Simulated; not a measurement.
# Zn2Al4O8, a composed functional: a self-consistent calculation at fixed positions

Program: an electronic-structure code (development build), plane waves with its own PAW datasets. The cell matches entry 9006201 of the Crystallography Open Database, at 0.972 times its volume per atom.

## Input

Lengths are in Å, energies in eV and positions fractional. Keys for the starting density, mixing and convergence are left out.

```yaml
crystal:
  lattice:
    - [0.0, 4.004707, 4.004707]
    - [4.004707, 0.0, 4.004707]
    - [4.004707, 4.004707, 0.0]
  atoms:
    - { symbol: Zn, position: [0.125, 0.125, 0.125] }
    - { symbol: Zn, position: [0.875, 0.875, 0.875] }
    - { symbol: Al, position: [0.5, 0.5, 0.5] }
    - { symbol: Al, position: [0.0, 0.5, 0.5] }
    - { symbol: Al, position: [0.5, 0.5, 0.0] }
    - { symbol: Al, position: [0.5, 0.0, 0.5] }
    - { symbol: O, position: [0.2639, 0.2639, 0.2639] }
    - { symbol: O, position: [0.2917, 0.7361, 0.7361] }
    - { symbol: O, position: [0.2639, 0.2639, 0.7083] }
    - { symbol: O, position: [0.7361, 0.2917, 0.7361] }
    - { symbol: O, position: [0.7083, 0.2639, 0.2639] }
    - { symbol: O, position: [0.7361, 0.7361, 0.7361] }
    - { symbol: O, position: [0.2639, 0.7083, 0.2639] }
    - { symbol: O, position: [0.7361, 0.7361, 0.2917] }
kpoints:
  mp_grid: { grid: [4, 4, 4], shift: [0.0, 0.0, 0.0] }
magnetization:
  spin_polarized: false
scf:
  occupations: { method: fermi_dirac, width: 0.0409 }
  lower_state_search: "off"
hamiltonian:
  pseudopotentials: { kind: paw }
  xc: { exchange: slater, correlation: vwn5 }
basis:
  ecutwfc: 420
```

## Result

- Free energy: -13006.4516 eV per cell, -929.0323 eV per atom (its zero depends on the PAW datasets)
- Energy extrapolated to zero smearing: -13006.4516 eV per cell
- Valence electrons: 84
- k-points at the start of the run: 8
- Spin: not polarised

Electrons near each atom are the smooth valence density's integral over a sphere (radii in Å: Zn 1.40, Al 1.40, O 0.95). The spheres may overlap, only waves up to 11 Å⁻¹ are summed, and the values aren't ionic charges.

| Atom | Electrons |
|---|---|
| Zn 1 | 12.08 |
| Zn 2 | 12.08 |
| Al 3 | 4.05 |
| Al 4 | 4.05 |
| Al 5 | 4.05 |
| Al 6 | 4.05 |
| O 7 | 5.86 |
| O 8 | 5.86 |
| O 9 | 5.86 |
| O 10 | 5.86 |
| O 11 | 5.86 |
| O 12 | 5.86 |
| O 13 | 5.86 |
| O 14 | 5.86 |

Long-wave Fourier components of the smooth valence density, as its integral over the cell times exp(-iG·r), in electrons:

| h k l | d, Å | Re | Im |
|---|---|---|---|
| 0 0 1 | 4.624 | 5.74 | 0.00 |
| 0 1 0 | 4.624 | 5.74 | 0.00 |
| 1 0 0 | 4.624 | 5.74 | 0.00 |
| 1 1 1 | 4.624 | -5.74 | 0.00 |
| 0 1 -1 | 2.832 | 17.4 | 0.00 |
| 1 0 -1 | 2.832 | 17.4 | 0.00 |
| 1 1 2 | 2.832 | -17.4 | 0.00 |
| 1 2 1 | 2.832 | -17.4 | 0.00 |
| 1 -1 0 | 2.832 | 17.4 | 0.00 |
| 2 1 1 | 2.832 | -17.4 | 0.00 |
| 1 1 -1 | 2.415 | 9.32 | 0.00 |
| 1 2 0 | 2.415 | -9.32 | 0.00 |
| 2 1 0 | 2.415 | -9.32 | 0.00 |
| 2 2 1 | 2.415 | -9.32 | 0.00 |

This state isn't known to be the ground state.
